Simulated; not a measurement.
# RhCe2In8, RPBE: a self-consistent calculation at fixed positions

Program: an electronic-structure code (development build), plane waves with its own PAW datasets. The cell is strained, with displaced atoms. It was generated, and needn't be a real material.

## Input

Lengths are in Å, energies in eV and positions fractional. Keys for the starting density, mixing and convergence are left out.

```yaml
crystal:
  lattice:
    - [4.778318, 0.016916, -0.019694]
    - [0.016916, 4.810291, -0.040378]
    - [-0.051681, -0.105959, 12.541952]
  atoms:
    - { symbol: Rh, position: [0.064137, 0.988878, 0.017296] }
    - { symbol: Ce, position: [0.992131, 0.000462, 0.330831] }
    - { symbol: Ce, position: [0.993268, 0.940595, 0.715012] }
    - { symbol: In, position: [0.481085, 0.992789, 0.505107] }
    - { symbol: In, position: [0.049513, 0.523517, 0.51783] }
    - { symbol: In, position: [0.561064, 0.036062, 0.121665] }
    - { symbol: In, position: [0.964449, 0.414289, 0.131642] }
    - { symbol: In, position: [0.42898, 0.035943, 0.875383] }
    - { symbol: In, position: [0.915801, 0.510038, 0.891742] }
    - { symbol: In, position: [0.528372, 0.490546, 0.276812] }
    - { symbol: In, position: [0.549743, 0.509741, 0.702729] }
kpoints:
  mp_grid: { grid: [4, 4, 2], shift: [0.0, 0.0, 0.0] }
magnetization:
  spin_polarized: false
scf:
  occupations: { method: fermi_dirac, width: 0.0161 }
  lower_state_search: "off"
hamiltonian:
  pseudopotentials: { kind: paw }
  xc: rpbe
basis:
  ecutwfc: 420
```

## Result

- Free energy: -64432.6346 eV per cell, -5857.5122 eV per atom (its zero depends on the PAW datasets)
- Energy extrapolated to zero smearing: -64432.6284 eV per cell
- Valence electrons: 145
- k-points at the start of the run: 20
- Spin: not polarised

Electrons near each atom are the smooth valence density's integral over a sphere (radii in Å: Rh 1.40, Ce 1.40, In 1.40). The spheres may overlap, only waves up to 11 Å⁻¹ are summed, and the values aren't ionic charges.

| Atom | Electrons |
|---|---|
| Rh 1 | 16.30 |
| Ce 2 | 9.31 |
| Ce 3 | 9.40 |
| In 4 | 11.42 |
| In 5 | 11.42 |
| In 6 | 11.56 |
| In 7 | 11.62 |
| In 8 | 11.56 |
| In 9 | 11.45 |
| In 10 | 11.48 |
| In 11 | 11.48 |

Long-wave Fourier components of the smooth valence density, as its integral over the cell times exp(-iG·r), in electrons:

| h k l | d, Å | Re | Im |
|---|---|---|---|
| 0 0 1 | 12.540 | 13.9 | -0.38 |
| 0 0 2 | 6.270 | 5.62 | -5.29 |
| 0 1 0 | 4.810 | 10.1 | -3.27 |
| 1 0 0 | 4.778 | 8.75 | 2.59 |
| 0 1 -1 | 4.516 | 21.4 | -6.22 |
| 1 0 -1 | 4.477 | 9.73 | 3.22 |
| 0 1 1 | 4.466 | 5.21 | -9.23 |
| 1 0 1 | 4.453 | 15.1 | 1.41 |
| 0 0 3 | 4.180 | -7.36 | -0.89 |
| 0 1 -2 | 3.848 | 22.4 | -1.69 |
| 1 0 -2 | 3.815 | 13.9 | -11.8 |
| 0 1 2 | 3.786 | 16.0 | 3.44 |
| 1 0 2 | 3.786 | 21.7 | -12.2 |
| 1 1 0 | 3.402 | -6.64 | -9.67 |

This state isn't known to be the ground state.
